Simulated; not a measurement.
# Pb, PBE: a self-consistent calculation at fixed positions

Program: an electronic-structure code (development build), plane waves with its own PAW datasets. The system is an isolated atom, molecule or cluster in a periodic box.

## Input

Lengths are in Å, energies in eV and positions fractional. Keys for the starting density, mixing and convergence are left out.

```yaml
crystal:
  lattice:
    - [8.031301, 0.0, 0.0]
    - [0.0, 8.036854, 0.0]
    - [0.0, 0.0, 7.617424]
  atoms:
    - { symbol: Pb, position: [0.5, 0.5, 0.5], spin: 2.0 }
kpoints:
  mp_grid: { grid: [1, 1, 1], shift: [0.0, 0.0, 0.0] }
magnetization:
  spin_polarized: true
scf:
  occupations: { method: fermi_dirac }
hamiltonian:
  pseudopotentials: { kind: paw }
  xc: pbe
basis:
  ecutwfc: 420
```

## Result

- Free energy: -11903.5772 eV per cell, -11903.5772 eV per atom (its zero depends on the PAW datasets)
- Energy extrapolated to zero smearing: -11903.4819 eV per cell
- Valence electrons: 14
- k-points at the start of the run: 1
- Spin: collinear
- Total spin moment of the cell: about 2.0 μB

Electrons near each atom are the smooth valence density's integral over a sphere (radii in Å: Pb 1.40). The spheres may overlap, only waves up to 11 Å⁻¹ are summed, and the values aren't ionic charges. The spin moments are the program's own, from other spheres that don't overlap.

| Atom | Electrons | Spin moment, μB |
|---|---|---|
| Pb 1 | 11.86 | 1.96 |

Long-wave Fourier components of the smooth valence density, as its integral over the cell times exp(-iG·r), in electrons:

| h k l | d, Å | Re | Im |
|---|---|---|---|
| 0 1 0 | 8.037 | -12.6 | 0.00 |
| 1 0 0 | 8.031 | -12.6 | 0.00 |
| 0 0 1 | 7.617 | -12.4 | 0.00 |
| 1 1 0 | 5.681 | 11.4 | 0.00 |
| 1 -1 0 | 5.681 | 11.4 | 0.00 |
| 0 1 1 | 5.529 | 11.3 | 0.00 |
| 0 1 -1 | 5.529 | 11.3 | 0.00 |
| 1 0 1 | 5.527 | 11.3 | 0.00 |
| 1 0 -1 | 5.527 | 11.3 | 0.00 |
| 1 1 1 | 4.554 | -10.3 | 0.00 |
| 1 1 -1 | 4.554 | -10.3 | 0.00 |
| 1 -1 1 | 4.554 | -10.3 | 0.00 |
| 1 -1 -1 | 4.554 | -10.3 | 0.00 |
| 0 2 0 | 4.018 | 9.50 | 0.00 |

This state isn't known to be the ground state.
